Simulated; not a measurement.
# Cd2Au2Se4Cs2, r2SCAN: a self-consistent calculation at fixed positions

Program: an electronic-structure code (development build), plane waves with its own PAW datasets. The cell is a known structure type with other elements put in, at an estimated volume, with no exact symmetry. It was generated, and needn't be a real material.

## Input

Lengths are in Å, energies in eV and positions fractional. Keys for the starting density, mixing and convergence are left out.

```yaml
crystal:
  lattice:
    - [6.52149594, -0.09724413, 0.00651157]
    - [3.36455301, -7.06974968, -0.04228027]
    - [-0.00597066, -0.03911776, -5.99727291]
  atoms:
    - { symbol: Cd, position: [0.73021, 0.01925, 0.507615] }
    - { symbol: Cd, position: [0.252083, 0.97787, 0.515385] }
    - { symbol: Au, position: [0.523885, 0.970358, 0.995934] }
    - { symbol: Au, position: [0.018079, 0.011092, 0.995037] }
    - { symbol: Se, position: [0.630644, 0.776848, 0.706092] }
    - { symbol: Se, position: [0.896002, 0.228741, 0.693352] }
    - { symbol: Se, position: [0.386753, 0.232989, 0.281282] }
    - { symbol: Se, position: [0.100219, 0.780035, 0.273229] }
    - { symbol: Cs, position: [0.244665, 0.495784, 0.778595] }
    - { symbol: Cs, position: [0.743648, 0.479198, 0.254233] }
kpoints:
  mp_grid: { grid: [3, 3, 3], shift: [0.0, 0.5, 0.5] }
magnetization:
  spin_polarized: false
scf:
  occupations: { method: fermi_dirac }
  lower_state_search: "off"
hamiltonian:
  pseudopotentials: { kind: paw }
  xc: r2scan
basis:
  ecutwfc: 500
```

## Result

- Free energy: -76155.0085 eV per cell, -7615.5009 eV per atom (its zero depends on the PAW datasets)
- Energy extrapolated to zero smearing: -76155.0085 eV per cell
- Valence electrons: 160
- k-points at the start of the run: 14
- Spin: not polarised

Electrons near each atom are the smooth valence density's integral over a sphere (radii in Å: Cd 1.40, Au 1.40, Se 1.40, Cs 1.40). The spheres may overlap, only waves up to 11 Å⁻¹ are summed, and the values aren't ionic charges.

| Atom | Electrons |
|---|---|
| Cd 1 | 18.89 |
| Cd 2 | 18.83 |
| Au 3 | 18.04 |
| Au 4 | 18.04 |
| Se 5 | 15.45 |
| Se 6 | 15.32 |
| Se 7 | 15.16 |
| Se 8 | 15.26 |
| Cs 9 | 6.69 |
| Cs 10 | 6.72 |

Long-wave Fourier components of the smooth valence density, as its integral over the cell times exp(-iG·r), in electrons:

| h k l | d, Å | Re | Im |
|---|---|---|---|
| 0 1 0 | 7.018 | 65.3 | 0.92 |
| 0 0 1 | 5.997 | -15.0 | 2.32 |
| 1 1 0 | 5.981 | 0.79 | -1.78 |
| 1 0 0 | 5.847 | -0.05 | 1.85 |
| 0 1 1 | 4.589 | -6.12 | 6.43 |
| 0 1 -1 | 4.530 | -4.06 | -0.02 |
| 1 1 1 | 4.242 | 22.2 | -3.05 |
| 1 1 -1 | 4.228 | -26.3 | 2.52 |
| 1 0 -1 | 4.202 | 23.5 | -3.75 |
| 1 0 1 | 4.171 | -20.5 | -2.21 |
| 1 2 0 | 3.856 | 3.11 | -7.17 |
| 1 -1 0 | 3.749 | -2.55 | 2.89 |
| 0 2 0 | 3.509 | 15.8 | 7.39 |
| 2 1 0 | 3.260 | 48.6 | -10.7 |

This state isn't known to be the ground state.
